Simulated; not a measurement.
# Sr2Zn4P4, PBE: a self-consistent calculation at fixed positions

Program: an electronic-structure code (development build), plane waves with its own PAW datasets. The cell is a known structure type with other elements put in, at an estimated volume. It was generated, and needn't be a real material.

## Input

Lengths are in Å, energies in eV and positions fractional. Keys for the starting density, mixing and convergence are left out.

```yaml
crystal:
  lattice:
    - [1.93533, 3.35209, 0.0]
    - [-1.93533, 3.35209, 0.0]
    - [0.0, 0.0, 16.838249]
  atoms:
    - { symbol: Sr, position: [0.0, 0.0, 0.5] }
    - { symbol: Sr, position: [0.0, 0.0, 0.0] }
    - { symbol: Zn, position: [0.6667, 0.6666, 0.32753] }
    - { symbol: Zn, position: [0.3334, 0.3333, 0.82753] }
    - { symbol: Zn, position: [0.6667, 0.6666, 0.17247] }
    - { symbol: Zn, position: [0.3333, 0.3333, 0.67247] }
    - { symbol: P, position: [0.3333, 0.3334, 0.39116] }
    - { symbol: P, position: [0.6666, 0.6667, 0.89116] }
    - { symbol: P, position: [0.3333, 0.3334, 0.10884] }
    - { symbol: P, position: [0.6667, 0.6667, 0.60884] }
kpoints:
  mp_grid: { grid: [5, 5, 1], shift: [0.0, 0.0, 0.5] }
magnetization:
  spin_polarized: false
scf:
  occupations: { method: fermi_dirac }
  lower_state_search: "off"
hamiltonian:
  pseudopotentials: { kind: paw }
  xc: pbe
basis:
  ecutwfc: 420
```

## Result

- Free energy: -23390.1733 eV per cell, -2339.0173 eV per atom (its zero depends on the PAW datasets)
- Energy extrapolated to zero smearing: -23390.0768 eV per cell
- Valence electrons: 88
- k-points at the start of the run: 9
- Spin: not polarised

Electrons near each atom are the smooth valence density's integral over a sphere (radii in Å: Sr 1.40, Zn 1.40, P 1.39). The spheres may overlap, only waves up to 11 Å⁻¹ are summed, and the values aren't ionic charges.

| Atom | Electrons |
|---|---|
| Sr 1 | 8.25 |
| Sr 2 | 8.25 |
| Zn 3 | 11.21 |
| Zn 4 | 11.21 |
| Zn 5 | 11.21 |
| Zn 6 | 11.21 |
| P 7 | 4.56 |
| P 8 | 4.56 |
| P 9 | 4.56 |
| P 10 | 4.56 |

Long-wave Fourier components of the smooth valence density, as the integral over the cell of the density times exp(-iG·r), in electrons:

| h k l | d, Å | Re | Im |
|---|---|---|---|
| 0 0 2 | 8.419 | -4.27 | 0.00 |
| 0 0 4 | 4.210 | -12.9 | 0.00 |
| 1 0 0 | 3.352 | -11.8 | 0.00 |
| 1 1 0 | 3.352 | -11.8 | 0.00 |
| 0 1 0 | 3.352 | -11.8 | 0.00 |
| 1 0 1 | 3.288 | 22.2 | 0.00 |
| 1 0 -1 | 3.288 | -22.2 | 0.01 |
| 1 1 1 | 3.288 | -22.2 | 0.00 |
| 1 1 -1 | 3.288 | 22.2 | 0.01 |
| 0 1 1 | 3.288 | 22.2 | 0.01 |
| 0 1 -1 | 3.288 | -22.2 | -0.01 |
| 1 0 2 | 3.114 | 18.5 | -0.01 |
| 1 0 -2 | 3.114 | 18.5 | 0.00 |
| 1 1 2 | 3.114 | 18.5 | 0.01 |

This state isn't known to be the ground state.
